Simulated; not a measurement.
# Sm3Pd3Tl3, PBE: a self-consistent calculation at fixed positions

Program: an electronic-structure code (development build), plane waves with its own PAW datasets. The cell is strained, with displaced atoms. It was generated, and needn't be a real material.

## Input

Lengths are in Å, energies in eV and positions fractional. Keys for the starting density, mixing and convergence are left out.

```yaml
crystal:
  lattice:
    - [8.246862, 0.109916, 0.111273]
    - [-4.028241, 6.858247, -0.219046]
    - [0.054901, -0.093097, 3.876259]
  atoms:
    - { symbol: Sm, position: [0.582582, 0.997115, 0.513869] }
    - { symbol: Sm, position: [0.427251, 0.422285, 0.506477] }
    - { symbol: Sm, position: [0.980211, 0.573683, 0.515502] }
    - { symbol: Pd, position: [0.002955, 0.995246, 0.528178] }
    - { symbol: Tl, position: [0.241508, 0.005592, 0.00378] }
    - { symbol: Tl, position: [0.746598, 0.748204, 0.999848] }
    - { symbol: Tl, position: [0.003993, 0.254218, 0.9922] }
    - { symbol: Pd, position: [0.336179, 0.664319, 0.011891] }
    - { symbol: Pd, position: [0.661674, 0.33119, 0.007864] }
kpoints:
  mp_grid: { grid: [3, 3, 5], shift: [0.5, 0.5, 0.5] }
magnetization:
  spin_polarized: false
scf:
  occupations: { method: fermi_dirac }
  lower_state_search: "off"
hamiltonian:
  pseudopotentials: { kind: paw }
  xc: pbe
basis:
  ecutwfc: 420
```

## Result

- Free energy: -79976.3444 eV per cell, -8886.2605 eV per atom (its zero depends on the PAW datasets)
- Energy extrapolated to zero smearing: -79975.0889 eV per cell
- Valence electrons: 141
- k-points at the start of the run: 23
- Spin: not polarised

Electrons near each atom are the smooth valence density's integral over a sphere (radii in Å: Sm 1.40, Pd 1.40, Tl 1.40). The spheres may overlap, only waves up to 11 Å⁻¹ are summed, and the values aren't ionic charges.

| Atom | Electrons |
|---|---|
| Sm 1 | 13.65 |
| Sm 2 | 13.68 |
| Sm 3 | 13.66 |
| Pd 4 | 17.36 |
| Tl 5 | 11.38 |
| Tl 6 | 11.39 |
| Tl 7 | 11.37 |
| Pd 8 | 17.21 |
| Pd 9 | 17.26 |

Long-wave Fourier components of the smooth valence density, as its integral over the cell times exp(-iG·r), in electrons:

| h k l | d, Å | Re | Im |
|---|---|---|---|
| 1 0 0 | 7.167 | 0.27 | 1.80 |
| 1 -1 0 | 6.992 | 3.46 | -1.55 |
| 0 1 0 | 6.905 | 0.09 | -0.19 |
| 2 -1 0 | 4.121 | 20.4 | -5.57 |
| 1 1 0 | 4.068 | 19.4 | 0.27 |
| 1 -2 0 | 3.972 | 20.8 | 0.86 |
| 0 0 1 | 3.872 | 8.19 | 3.35 |
| 2 0 0 | 3.583 | 14.0 | -0.49 |
| 2 -2 0 | 3.496 | 9.29 | -2.53 |
| 1 -1 1 | 3.459 | -9.77 | 3.44 |
| 0 2 0 | 3.453 | 13.2 | 0.75 |
| 0 1 -1 | 3.449 | -10.7 | -3.32 |
| 1 0 -1 | 3.407 | -9.59 | -5.03 |
| 1 0 1 | 3.406 | -11.2 | 1.57 |

This state isn't known to be the ground state.
